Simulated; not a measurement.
# RuZr, r2SCAN with spin-orbit coupling: a self-consistent calculation at fixed positions

Program: an electronic-structure code (development build), plane waves with its own PAW datasets. The cell is a known structure type with other elements put in, at an estimated volume. It was generated, and needn't be a real material.

## Input

Lengths are in Å, energies in eV and positions fractional. Keys for the starting density, mixing and convergence are left out.

```yaml
crystal:
  lattice:
    - [3.125114, 0.0, 0.0]
    - [0.0, 3.125114, 0.0]
    - [0.0, 0.0, 3.125114]
  atoms:
    - { symbol: Ru, position: [0.5, 0.5, 0.5] }
    - { symbol: Zr, position: [0.0, 0.0, 0.0] }
kpoints:
  mp_grid: { grid: [6, 6, 6], shift: [0.0, 0.0, 0.0] }
magnetization:
  noncollinear: true
  spin_orbit: true
scf:
  occupations: { method: fermi_dirac }
hamiltonian:
  pseudopotentials: { kind: paw_fr }
  xc: r2scan
basis:
  ecutwfc: 500
```

## Result

- Free energy: -10075.2762 eV per cell, -5037.6381 eV per atom (its zero depends on the PAW datasets)
- Energy extrapolated to zero smearing: -10075.2638 eV per cell
- Valence electrons: 28
- k-points at the start of the run: 20
- Spin: spinor wavefunctions, with every site's spin moment under 0.01 μB

Electrons near each atom are the smooth valence density's integral over a sphere (radii in Å: Ru 1.40, Zr 1.40). The spheres may overlap, only waves up to 11 Å⁻¹ are summed, and the values aren't ionic charges.

| Atom | Electrons |
|---|---|
| Ru 1 | 15.56 |
| Zr 2 | 10.50 |

Long-wave Fourier components of the smooth valence density, as its integral over the cell times exp(-iG·r), in electrons:

| h k l | d, Å | Re | Im |
|---|---|---|---|
| 0 0 1 | 3.125 | -3.83 | 0.00 |
| 0 1 0 | 3.125 | -3.83 | 0.00 |
| 1 0 0 | 3.125 | -3.83 | 0.00 |
| 0 1 1 | 2.210 | 10.5 | 0.00 |
| 0 1 -1 | 2.210 | 10.5 | 0.00 |
| 1 0 1 | 2.210 | 10.5 | 0.00 |
| 1 0 -1 | 2.210 | 10.5 | 0.00 |
| 1 1 0 | 2.210 | 10.5 | 0.00 |
| 1 -1 0 | 2.210 | 10.5 | 0.00 |
| 1 1 1 | 1.804 | -2.20 | 0.00 |
| 1 1 -1 | 1.804 | -2.20 | 0.00 |
| 1 -1 1 | 1.804 | -2.20 | 0.00 |
| 1 -1 -1 | 1.804 | -2.20 | 0.00 |
| 0 0 2 | 1.563 | 5.02 | 0.00 |

This state isn't known to be the ground state.
